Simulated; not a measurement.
# N2SbTh2, r2SCAN: a self-consistent calculation at fixed positions

Program: an electronic-structure code (development build), plane waves with its own PAW datasets. The cell is a known structure type with other elements put in, at an estimated volume. It was generated, and needn't be a real material.

## Input

Lengths are in Å, energies in eV and positions fractional. Keys for the starting density, mixing and convergence are left out.

```yaml
crystal:
  lattice:
    - [0.0, 4.067049, 0.0]
    - [4.067049, 0.0, 0.0]
    - [2.033525, 2.033525, -6.443176]
  atoms:
    - { symbol: "N", position: [0.25, 0.75, 0.5] }
    - { symbol: "N", position: [0.75, 0.25, 0.5] }
    - { symbol: Sb, position: [0.0, 0.0, 0.0] }
    - { symbol: Th, position: [0.344, 0.344, 0.312] }
    - { symbol: Th, position: [0.656, 0.656, 0.688] }
kpoints:
  mp_grid: { grid: [5, 5, 3], shift: [0.5, 0.5, 0.0] }
magnetization:
  spin_polarized: false
scf:
  occupations: { method: fermi_dirac }
  lower_state_search: "off"
hamiltonian:
  pseudopotentials: { kind: paw }
  xc: r2scan
basis:
  ecutwfc: 500
```

## Result

- Free energy: -33766.1996 eV per cell, -6753.2399 eV per atom (its zero depends on the PAW datasets)
- Energy extrapolated to zero smearing: -33766.1368 eV per cell
- Valence electrons: 49
- k-points at the start of the run: 24
- Spin: not polarised

Electrons near each atom are the smooth valence density's integral over a sphere (radii in Å: N 1.02, Sb 1.40, Th 1.40). The spheres may overlap, only waves up to 11 Å⁻¹ are summed, and the values aren't ionic charges.

| Atom | Electrons |
|---|---|
| N 1 | 4.99 |
| N 2 | 4.99 |
| Sb 3 | 13.18 |
| Th 4 | 8.66 |
| Th 5 | 8.66 |

Long-wave Fourier components of the smooth valence density, as its integral over the cell times exp(-iG·r), in electrons:

| h k l | d, Å | Re | Im |
|---|---|---|---|
| 0 0 1 | 6.443 | -3.28 | 0.00 |
| 0 1 0 | 3.878 | 4.30 | 0.00 |
| 1 0 0 | 3.878 | 4.30 | 0.00 |
| 0 1 1 | 3.878 | 4.31 | 0.00 |
| 1 0 1 | 3.878 | 4.31 | 0.00 |
| 0 0 2 | 3.222 | 10.6 | 0.00 |
| 0 1 2 | 2.953 | 16.1 | 0.00 |
| 0 1 -1 | 2.953 | 16.1 | 0.00 |
| 1 0 2 | 2.953 | 16.1 | 0.00 |
| 1 0 -1 | 2.953 | 16.1 | 0.00 |
| 1 1 1 | 2.876 | 8.74 | 0.00 |
| 1 -1 0 | 2.876 | 8.74 | 0.00 |
| 1 1 0 | 2.626 | 11.9 | 0.00 |
| 1 1 2 | 2.626 | 11.9 | 0.00 |

This state isn't known to be the ground state.
